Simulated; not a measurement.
# Os2Si2La, a composed functional: a self-consistent calculation at fixed positions

Program: an electronic-structure code (development build), plane waves with its own PAW datasets. The cell is disordered. It was generated, and needn't be a real material.

## Input

Lengths are in Å, energies in eV and positions fractional. Keys for the starting density, mixing and convergence are left out.

```yaml
crystal:
  lattice:
    - [4.158379, -0.363725, 0.463528]
    - [-0.932622, 4.463683, 0.116342]
    - [0.250948, -0.21212, 5.333294]
  atoms:
    - { symbol: Os, position: [0.134139, 0.101866, 0.900926] }
    - { symbol: Os, position: [0.522668, 0.732193, 0.797932] }
    - { symbol: Si, position: [0.926278, 0.548039, 0.977679] }
    - { symbol: Si, position: [0.103401, 0.442075, 0.540814] }
    - { symbol: La, position: [0.529002, 0.083546, 0.326435] }
kpoints:
  mp_grid: { grid: [5, 4, 4], shift: [0.0, 0.5, 0.0] }
magnetization:
  spin_polarized: false
scf:
  occupations: { method: fermi_dirac, width: 0.056 }
  lower_state_search: "off"
hamiltonian:
  pseudopotentials: { kind: paw }
  xc: { exchange: rpw86, correlation: pbe }
basis:
  ecutwfc: 420
```

## Result

- Free energy: -30521.6544 eV per cell, -6104.3309 eV per atom (its zero depends on the PAW datasets)
- Energy extrapolated to zero smearing: -30521.6320 eV per cell
- Valence electrons: 51
- k-points at the start of the run: 40
- Spin: not polarised

Electrons near each atom are the smooth valence density's integral over a sphere (radii in Å: Os 1.40, Si 1.40, La 1.40). The spheres may overlap, only waves up to 11 Å⁻¹ are summed, and the values aren't ionic charges.

| Atom | Electrons |
|---|---|
| Os 1 | 14.95 |
| Os 2 | 14.95 |
| Si 3 | 3.98 |
| Si 4 | 3.57 |
| La 5 | 8.40 |

Long-wave Fourier components of the smooth valence density, as its integral over the cell times exp(-iG·r), in electrons:

| h k l | d, Å | Re | Im |
|---|---|---|---|
| 0 0 1 | 5.273 | 11.1 | 14.5 |
| 0 1 0 | 4.372 | 9.82 | 1.31 |
| 1 0 0 | 3.974 | -6.25 | -6.12 |
| 1 -1 0 | 3.474 | 6.07 | 6.58 |
| 1 0 1 | 3.451 | 9.09 | -5.60 |
| 0 1 1 | 3.406 | -3.97 | -0.49 |
| 0 1 -1 | 3.327 | 12.4 | 0.64 |
| 1 -1 1 | 3.077 | 0.79 | 10.8 |
| 1 0 -1 | 2.954 | 0.69 | -2.97 |
| 1 -1 -1 | 2.752 | 16.2 | -9.00 |
| 0 0 2 | 2.636 | -4.32 | 14.1 |
| 1 1 0 | 2.596 | -3.08 | -13.4 |
| 1 1 1 | 2.447 | 13.7 | -6.95 |
| 1 0 2 | 2.380 | 12.6 | -4.14 |

This state isn't known to be the ground state.
